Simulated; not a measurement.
# Y2F2O2, PBE: a self-consistent calculation at fixed positions

Program: an electronic-structure code (development build), plane waves with its own PAW datasets. The cell matches entry 2106385 of the Crystallography Open Database, at 1.025 times its volume per atom.

## Input

Lengths are in Å, energies in eV and positions fractional. Keys for the starting density, mixing and convergence are left out.

```yaml
crystal:
  lattice:
    - [3.828185, 0.0, 0.0]
    - [-1.914092, 3.315307, 0.0]
    - [-1.914092, 1.105102, 6.348385]
  atoms:
    - { symbol: "Y", position: [0.2412, 0.7588, 0.7236] }
    - { symbol: "Y", position: [0.7588, 0.2412, 0.2764] }
    - { symbol: F, position: [0.372, 0.628, 0.116] }
    - { symbol: F, position: [0.628, 0.372, 0.884] }
    - { symbol: O, position: [0.117, 0.883, 0.351] }
    - { symbol: O, position: [0.883, 0.117, 0.649] }
kpoints:
  mp_grid: { grid: [6, 6, 3], shift: [0.5, 0.5, 0.0] }
magnetization:
  spin_polarized: false
scf:
  occupations: { method: fermi_dirac }
  lower_state_search: "off"
hamiltonian:
  pseudopotentials: { kind: paw }
  xc: pbe
basis:
  ecutwfc: 420
```

## Result

- Free energy: -10461.5736 eV per cell, -1743.5956 eV per atom (its zero depends on the PAW datasets)
- Energy extrapolated to zero smearing: -10461.5736 eV per cell
- Valence electrons: 48
- k-points at the start of the run: 33
- Spin: not polarised

Electrons near each atom are the smooth valence density's integral over a sphere (radii in Å: Y 1.40, F 0.96, O 0.95). The spheres may overlap, only waves up to 11 Å⁻¹ are summed, and the values aren't ionic charges.

| Atom | Electrons |
|---|---|
| Y 1 | 8.93 |
| Y 2 | 8.93 |
| F 3 | 6.74 |
| F 4 | 6.74 |
| O 5 | 5.74 |
| O 6 | 5.74 |

Long-wave Fourier components of the smooth valence density, as its integral over the cell times exp(-iG·r), in electrons:

| h k l | d, Å | Re | Im |
|---|---|---|---|
| 0 0 1 | 6.348 | 0.19 | 0.00 |
| 0 1 0 | 3.266 | -0.10 | 0.00 |
| 1 -1 -1 | 3.266 | -0.10 | 0.00 |
| 1 0 0 | 3.266 | -0.10 | 0.00 |
| 0 0 2 | 3.174 | -12.2 | 0.00 |
| 0 1 1 | 3.131 | -10.5 | 0.00 |
| 1 0 -1 | 3.131 | -10.5 | 0.00 |
| 1 -1 0 | 3.131 | -10.5 | 0.00 |
| 0 1 -1 | 2.721 | -9.68 | 0.00 |
| 1 0 1 | 2.721 | -9.68 | 0.00 |
| 1 -1 -2 | 2.721 | -9.68 | 0.00 |
| 0 1 2 | 2.501 | 1.76 | 0.00 |
| 1 0 -2 | 2.501 | 1.76 | 0.00 |
| 1 -1 1 | 2.501 | 1.76 | 0.00 |

This state isn't known to be the ground state.
